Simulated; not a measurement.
# ErB2Co3, PBE: a self-consistent calculation at fixed positions

Program: an electronic-structure code (development build), plane waves with its own PAW datasets. The cell matches entry 1511011 of the Crystallography Open Database, at 1.046 times its volume per atom.

## Input

Lengths are in Å, energies in eV and positions fractional. Keys for the starting density, mixing and convergence are left out.

```yaml
crystal:
  lattice:
    - [5.08170619, 0.0, 0.0]
    - [-2.5408531, 4.40088344, 0.0]
    - [0.0, 0.0, 3.06973223]
  atoms:
    - { symbol: Er, position: [0.0, 0.0, 0.0] }
    - { symbol: B, position: [0.3333, 0.6667, 0.0] }
    - { symbol: B, position: [0.6666, 0.3333, 0.0] }
    - { symbol: Co, position: [0.5, 0.0, 0.5] }
    - { symbol: Co, position: [0.5, 0.5, 0.5] }
    - { symbol: Co, position: [0.0, 0.5, 0.5] }
kpoints:
  mp_grid: { grid: [4, 4, 6], shift: [0.0, 0.0, 0.0] }
magnetization:
  spin_polarized: true
scf:
  occupations: { method: fermi_dirac, width: 0.072 }
hamiltonian:
  pseudopotentials: { kind: paw }
  xc: pbe
basis:
  ecutwfc: 420
```

## Result

- Free energy: -27780.1345 eV per cell, -4630.0224 eV per atom (its zero depends on the PAW datasets)
- Energy extrapolated to zero smearing: -27780.0915 eV per cell
- Valence electrons: 79
- k-points at the start of the run: 52 (the crystal's symmetry wasn't imposed)
- Spin: collinear
- Total spin moment of the cell: about 3.0 μB

Electrons near each atom are the smooth valence density's integral over a sphere (radii in Å: Er 1.40, B 1.15, Co 1.39). The spheres may overlap, only waves up to 11 Å⁻¹ are summed, and the values aren't ionic charges. The spin moments are the program's own, from other spheres that don't overlap.

| Atom | Electrons | Spin moment, μB |
|---|---|---|
| Er 1 | 19.98 | 2.71 |
| B 2 | 2.86 | -0.01 |
| B 3 | 2.86 | -0.01 |
| Co 4 | 17.18 | 0.12 |
| Co 5 | 17.18 | 0.12 |
| Co 6 | 17.18 | 0.12 |

Long-wave Fourier components of the smooth valence density, as its integral over the cell times exp(-iG·r), in electrons:

| h k l | d, Å | Re | Im |
|---|---|---|---|
| 1 -1 0 | 4.401 | 0.90 | 0.00 |
| 1 0 0 | 4.401 | 0.90 | 0.00 |
| 0 1 0 | 4.401 | 0.90 | 0.00 |
| 0 0 1 | 3.070 | -20.8 | 0.00 |
| 2 -1 0 | 2.541 | 3.20 | 0.00 |
| 1 -2 0 | 2.541 | 3.20 | 0.00 |
| 1 1 0 | 2.541 | 3.20 | 0.00 |
| 1 -1 1 | 2.518 | 23.1 | 0.00 |
| 1 -1 -1 | 2.518 | 23.1 | 0.00 |
| 1 0 1 | 2.518 | 23.1 | 0.00 |
| 1 0 -1 | 2.518 | 23.1 | 0.00 |
| 0 1 1 | 2.518 | 23.1 | 0.00 |
| 0 1 -1 | 2.518 | 23.1 | 0.00 |
| 2 -2 0 | 2.200 | 41.4 | 0.00 |

This state isn't known to be the ground state. An open f shell has many self-consistent states, and a run often ends in a higher one.
